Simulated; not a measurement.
# ZnCa2N2, r2SCAN: a self-consistent calculation at fixed positions

Program: an electronic-structure code (development build), plane waves with its own PAW datasets. The cell is strained, with displaced atoms. It was generated, and needn't be a real material.

## Input

Lengths are in Å, energies in eV and positions fractional. Keys for the starting density, mixing and convergence are left out.

```yaml
crystal:
  lattice:
    - [-0.079843, 3.562445, 0.118749]
    - [3.749929, -0.079843, -0.054841]
    - [1.931902, 1.531567, -6.080594]
  atoms:
    - { symbol: Zn, position: [0.010011, 0.008424, 0.000409] }
    - { symbol: Ca, position: [0.339945, 0.353468, 0.318818] }
    - { symbol: Ca, position: [0.665225, 0.660522, 0.673985] }
    - { symbol: "N", position: [0.145967, 0.143806, 0.707561] }
    - { symbol: "N", position: [0.847745, 0.852413, 0.290448] }
kpoints:
  mp_grid: { grid: [5, 5, 3], shift: [0.0, 0.0, 0.5] }
magnetization:
  spin_polarized: false
scf:
  occupations: { method: fermi_dirac }
  lower_state_search: "off"
hamiltonian:
  pseudopotentials: { kind: paw }
  xc: r2scan
basis:
  ecutwfc: 500
```

## Result

- Free energy: -7742.7962 eV per cell, -1548.5592 eV per atom (its zero depends on the PAW datasets)
- Energy extrapolated to zero smearing: -7742.7959 eV per cell
- Valence electrons: 42
- k-points at the start of the run: 38
- Spin: not polarised

Electrons near each atom are the smooth valence density's integral over a sphere (radii in Å: Zn 1.40, Ca 1.40, N 1.02). The spheres may overlap, only waves up to 11 Å⁻¹ are summed, and the values aren't ionic charges.

| Atom | Electrons |
|---|---|
| Zn 1 | 12.26 |
| Ca 2 | 8.55 |
| Ca 3 | 8.55 |
| N 4 | 4.86 |
| N 5 | 4.87 |

Long-wave Fourier components of the smooth valence density, as the integral over the cell of the density times exp(-iG·r), in electrons:

| h k l | d, Å | Re | Im |
|---|---|---|---|
| 0 0 1 | 6.100 | 0.91 | -0.20 |
| 0 1 1 | 3.610 | 7.88 | -0.29 |
| 0 1 0 | 3.553 | 6.79 | -0.10 |
| 1 0 0 | 3.475 | 7.18 | -0.37 |
| 1 0 1 | 3.353 | 7.14 | -0.51 |
| 0 0 2 | 3.050 | -5.03 | -0.44 |
| 0 1 2 | 2.795 | 12.6 | -0.61 |
| 1 0 -1 | 2.769 | 12.4 | -0.97 |
| 0 1 -1 | 2.717 | 12.2 | -1.11 |
| 1 -1 0 | 2.634 | 23.9 | 0.25 |
| 1 0 2 | 2.592 | 12.0 | -0.42 |
| 1 1 1 | 2.526 | 22.9 | -1.03 |
| 1 -1 -1 | 2.482 | 1.17 | -0.07 |
| 1 -1 1 | 2.360 | 2.40 | -0.29 |

This state isn't known to be the ground state.
